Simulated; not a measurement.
# SrHGeGa, PBE: a self-consistent calculation at fixed positions

Program: an electronic-structure code (development build), plane waves with its own PAW datasets. The cell is strained, with displaced atoms. It was generated, and needn't be a real material.

## Input

Lengths are in Å, energies in eV and positions fractional. Keys for the starting density, mixing and convergence are left out.

```yaml
crystal:
  lattice:
    - [4.29432, -0.024448, 0.00636]
    - [-2.168333, 3.732577, 0.019028]
    - [0.007486, 0.03018, 5.081905]
  atoms:
    - { symbol: Sr, position: [0.987363, 0.978429, 0.011422] }
    - { symbol: H, position: [0.639497, 0.306154, 0.95528] }
    - { symbol: Ge, position: [0.320239, 0.654508, 0.445443] }
    - { symbol: Ga, position: [0.723866, 0.364752, 0.577088] }
kpoints:
  mp_grid: { grid: [5, 5, 4], shift: [0.0, 0.0, 0.0] }
magnetization:
  spin_polarized: false
scf:
  occupations: { method: fermi_dirac }
  lower_state_search: "off"
hamiltonian:
  pseudopotentials: { kind: paw }
  xc: pbe
basis:
  ecutwfc: 420
```

## Result

- Free energy: -11639.6050 eV per cell, -2909.9012 eV per atom (its zero depends on the PAW datasets)
- Energy extrapolated to zero smearing: -11639.5981 eV per cell
- Valence electrons: 38
- k-points at the start of the run: 51
- Spin: not polarised

Electrons near each atom are the smooth valence density's integral over a sphere (radii in Å: Sr 1.40, H 0.66, Ge 1.40, Ga 1.40). The spheres may overlap, only waves up to 11 Å⁻¹ are summed, and the values aren't ionic charges.

| Atom | Electrons |
|---|---|
| Sr 1 | 8.05 |
| H 2 | 0.64 |
| Ge 3 | 13.01 |
| Ga 4 | 12.11 |

Long-wave Fourier components of the smooth valence density, as its integral over the cell times exp(-iG·r), in electrons:

| h k l | d, Å | Re | Im |
|---|---|---|---|
| 0 0 1 | 5.082 | -13.2 | 0.87 |
| 1 -1 0 | 3.738 | -6.57 | 0.55 |
| 0 1 0 | 3.720 | -7.40 | 1.41 |
| 1 0 0 | 3.701 | -1.15 | 1.18 |
| 0 1 1 | 3.019 | 21.0 | -2.88 |
| 1 -1 -1 | 3.016 | 7.71 | -1.10 |
| 1 -1 1 | 3.006 | 20.2 | -3.97 |
| 1 0 1 | 3.004 | 2.08 | 1.50 |
| 0 1 -1 | 2.985 | 8.61 | -0.21 |
| 1 0 -1 | 2.979 | 16.5 | 0.97 |
| 0 0 2 | 2.541 | 15.6 | -1.50 |
| 1 -2 0 | 2.158 | 18.2 | -0.89 |
| 2 -1 0 | 2.147 | 17.1 | -2.79 |
| 1 1 0 | 2.137 | 16.8 | -1.88 |

This state isn't known to be the ground state.
